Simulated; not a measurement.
# CsF6Ta, r2SCAN: a self-consistent calculation at fixed positions

Program: an electronic-structure code (development build), plane waves with its own PAW datasets. The cell is a known structure type with other elements put in, at an estimated volume. It was generated, and needn't be a real material.

## Input

Lengths are in Å, energies in eV and positions fractional. Keys for the starting density, mixing and convergence are left out.

```yaml
crystal:
  lattice:
    - [3.904287, 2.254143, 2.700808]
    - [-3.904287, 2.254143, 2.700808]
    - [0.0, -4.508285, 2.700808]
  atoms:
    - { symbol: Cs, position: [0.0, 0.0, 0.0] }
    - { symbol: F, position: [0.208, 0.5809, 0.3068] }
    - { symbol: F, position: [0.3068, 0.208, 0.5809] }
    - { symbol: F, position: [0.5809, 0.3068, 0.208] }
    - { symbol: F, position: [0.792, 0.4191, 0.6932] }
    - { symbol: F, position: [0.6932, 0.792, 0.4191] }
    - { symbol: F, position: [0.4191, 0.6932, 0.792] }
    - { symbol: Ta, position: [0.5, 0.5, 0.5] }
kpoints:
  mp_grid: { grid: [4, 4, 4], shift: [0.0, 0.0, 0.0] }
magnetization:
  spin_polarized: false
scf:
  occupations: { method: fermi_dirac }
  lower_state_search: "off"
hamiltonian:
  pseudopotentials: { kind: paw }
  xc: r2scan
basis:
  ecutwfc: 500
```

## Result

- Free energy: -20499.4492 eV per cell, -2562.4311 eV per atom (its zero depends on the PAW datasets)
- Energy extrapolated to zero smearing: -20499.4492 eV per cell
- Valence electrons: 64
- k-points at the start of the run: 14
- Spin: not polarised

Electrons near each atom are the smooth valence density's integral over a sphere (radii in Å: Cs 1.40, F 0.96, Ta 1.40). The spheres may overlap, only waves up to 11 Å⁻¹ are summed, and the values aren't ionic charges.

| Atom | Electrons |
|---|---|
| Cs 1 | 6.69 |
| F 2 | 6.80 |
| F 3 | 6.80 |
| F 4 | 6.80 |
| F 5 | 6.80 |
| F 6 | 6.80 |
| F 7 | 6.80 |
| Ta 8 | 12.69 |

Long-wave Fourier components of the smooth valence density, as the integral over the cell of the density times exp(-iG·r), in electrons:

| h k l | d, Å | Re | Im |
|---|---|---|---|
| 0 0 1 | 5.192 | -16.2 | 0.00 |
| 0 1 0 | 5.192 | -16.2 | 0.00 |
| 1 0 0 | 5.192 | -16.2 | 0.00 |
| 1 -1 0 | 3.904 | 12.1 | 0.00 |
| 0 1 -1 | 3.904 | 12.1 | 0.00 |
| 1 0 -1 | 3.904 | 12.1 | 0.00 |
| 0 1 1 | 3.475 | 11.3 | 0.00 |
| 1 0 1 | 3.475 | 11.3 | 0.00 |
| 1 1 0 | 3.475 | 11.3 | 0.00 |
| 1 -1 1 | 3.120 | -9.06 | 0.00 |
| 1 -1 -1 | 3.120 | -9.06 | 0.00 |
| 1 1 -1 | 3.120 | -9.06 | 0.00 |
| 1 1 1 | 2.701 | 22.3 | 0.00 |
| 0 0 2 | 2.596 | -3.55 | 0.00 |

This state isn't known to be the ground state.
